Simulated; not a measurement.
# K2OsCl6, r2SCAN: a self-consistent calculation at fixed positions

Program: an electronic-structure code (development build), plane waves with its own PAW datasets. The cell is strained, with displaced atoms. It was generated, and needn't be a real material.

## Input

Lengths are in Å, energies in eV and positions fractional. Keys for the starting density, mixing and convergence are left out.

```yaml
crystal:
  lattice:
    - [-0.051529, 4.935422, 4.678872]
    - [4.833732, 0.002464, 4.624879]
    - [4.913541, 4.961238, -0.077345]
  atoms:
    - { symbol: K, position: [0.230834, 0.243241, 0.252266] }
    - { symbol: K, position: [0.756607, 0.74406, 0.762723] }
    - { symbol: Os, position: [0.961182, 0.043104, 0.012323] }
    - { symbol: Cl, position: [0.77895, 0.21755, 0.26498] }
    - { symbol: Cl, position: [0.220848, 0.706186, 0.277231] }
    - { symbol: Cl, position: [0.264149, 0.754967, 0.737436] }
    - { symbol: Cl, position: [0.716915, 0.277084, 0.781639] }
    - { symbol: Cl, position: [0.201016, 0.232148, 0.790199] }
    - { symbol: Cl, position: [0.749239, 0.802506, 0.215138] }
kpoints:
  mp_grid: { grid: [3, 3, 3], shift: [0.5, 0.0, 0.5] }
magnetization:
  spin_polarized: false
scf:
  occupations: { method: fermi_dirac }
  lower_state_search: "off"
hamiltonian:
  pseudopotentials: { kind: paw }
  xc: r2scan
basis:
  ecutwfc: 500
```

## Result

- Free energy: -20993.7183 eV per cell, -2332.6354 eV per atom (its zero depends on the PAW datasets)
- Energy extrapolated to zero smearing: -20993.5814 eV per cell
- Valence electrons: 76
- k-points at the start of the run: 14
- Spin: not polarised

Electrons near each atom are the smooth valence density's integral over a sphere (radii in Å: K 1.40, Os 1.40, Cl 1.28). The spheres may overlap, only waves up to 11 Å⁻¹ are summed, and the values aren't ionic charges.

| Atom | Electrons |
|---|---|
| K 1 | 7.81 |
| K 2 | 7.80 |
| Os 3 | 15.44 |
| Cl 4 | 6.44 |
| Cl 5 | 6.19 |
| Cl 6 | 6.18 |
| Cl 7 | 6.26 |
| Cl 8 | 6.56 |
| Cl 9 | 6.43 |

Long-wave Fourier components of the smooth valence density, as the integral over the cell of the density times exp(-iG·r), in electrons:

| h k l | d, Å | Re | Im |
|---|---|---|---|
| 0 0 1 | 5.662 | 15.5 | -1.10 |
| 1 0 0 | 5.623 | 16.1 | 3.25 |
| 1 1 1 | 5.540 | 15.4 | -1.10 |
| 0 1 0 | 5.537 | 14.0 | -3.57 |
| 1 0 1 | 4.947 | 9.10 | 2.08 |
| 0 1 1 | 4.898 | 8.38 | -7.83 |
| 1 1 0 | 4.689 | 9.88 | 0.18 |
| 1 1 2 | 3.490 | 13.0 | -0.38 |
| 1 -1 0 | 3.471 | 11.9 | 7.93 |
| 1 0 -1 | 3.434 | 12.6 | 7.02 |
| 0 1 -1 | 3.411 | 13.8 | -1.53 |
| 2 1 1 | 3.395 | 13.4 | -2.87 |
| 1 2 1 | 3.342 | 11.7 | -1.69 |
| 1 0 2 | 2.982 | 8.03 | 1.40 |

This state isn't known to be the ground state.
